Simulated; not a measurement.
# FeF6Rb2K, PBE: a self-consistent calculation at fixed positions

Program: an electronic-structure code (development build), plane waves with its own PAW datasets. The cell is strained, with displaced atoms. It was generated, and needn't be a real material.

## Input

Lengths are in Å, energies in eV and positions fractional. Keys for the starting density, mixing and convergence are left out.

```yaml
crystal:
  lattice:
    - [-0.071759, 4.42909, 4.515178]
    - [4.466601, -0.111356, 4.554775]
    - [4.350196, 4.352282, 0.005049]
  atoms:
    - { symbol: Fe, position: [0.980567, 0.041458, 0.962888] }
    - { symbol: F, position: [0.811063, 0.228369, 0.199871] }
    - { symbol: F, position: [0.239612, 0.740863, 0.222588] }
    - { symbol: F, position: [0.193576, 0.778187, 0.810949] }
    - { symbol: F, position: [0.775357, 0.226405, 0.745288] }
    - { symbol: F, position: [0.190589, 0.239545, 0.811416] }
    - { symbol: F, position: [0.771962, 0.813363, 0.190152] }
    - { symbol: Rb, position: [0.248073, 0.236002, 0.24706] }
    - { symbol: Rb, position: [0.782305, 0.771123, 0.734238] }
    - { symbol: K, position: [0.47101, 0.518996, 0.524327] }
kpoints:
  mp_grid: { grid: [4, 4, 4], shift: [0.0, 0.5, 0.5] }
magnetization:
  spin_polarized: true
scf:
  occupations: { method: fermi_dirac }
hamiltonian:
  pseudopotentials: { kind: paw }
  xc: pbe
basis:
  ecutwfc: 420
```

## Result

- Free energy: -17411.7432 eV per cell, -1741.1743 eV per atom (its zero depends on the PAW datasets)
- Energy extrapolated to zero smearing: -17411.7425 eV per cell
- Valence electrons: 85
- k-points at the start of the run: 32
- Spin: collinear
- Total spin moment of the cell: about 5.0 μB

Electrons near each atom are the smooth valence density's integral over a sphere (radii in Å: Fe 1.40, F 0.96, Rb 1.40, K 1.40). The spheres may overlap, only waves up to 11 Å⁻¹ are summed, and the values aren't ionic charges. The spin moments are the program's own, from other spheres that don't overlap.

| Atom | Electrons | Spin moment, μB |
|---|---|---|
| Fe 1 | 16.09 | 3.82 |
| F 2 | 6.71 | 0.13 |
| F 3 | 6.67 | 0.06 |
| F 4 | 6.72 | 0.12 |
| F 5 | 6.73 | 0.14 |
| F 6 | 6.72 | 0.13 |
| F 7 | 6.69 | 0.11 |
| Rb 8 | 7.45 | 0.00 |
| Rb 9 | 7.45 | 0.00 |
| K 10 | 7.96 | 0.01 |

Long-wave Fourier components of the smooth valence density, as its integral over the cell times exp(-iG·r), in electrons:

| h k l | d, Å | Re | Im |
|---|---|---|---|
| 0 1 0 | 5.269 | 13.3 | -3.05 |
| 1 0 0 | 5.208 | 17.5 | 0.44 |
| 1 1 1 | 5.095 | 9.17 | 2.05 |
| 0 0 1 | 5.087 | 16.1 | 3.94 |
| 1 1 0 | 4.532 | 21.9 | 0.87 |
| 1 0 1 | 4.443 | 19.6 | 5.31 |
| 0 1 1 | 4.441 | 21.3 | -1.51 |
| 1 -1 0 | 3.210 | 14.7 | 10.1 |
| 1 2 1 | 3.188 | 14.8 | 2.56 |
| 0 1 -1 | 3.185 | 14.9 | -4.33 |
| 2 1 1 | 3.161 | 14.3 | -1.19 |
| 1 0 -1 | 3.157 | 18.7 | -3.82 |
| 1 1 2 | 3.077 | 14.5 | -0.05 |
| 1 2 0 | 2.747 | -4.86 | -2.04 |

This state isn't known to be the ground state.
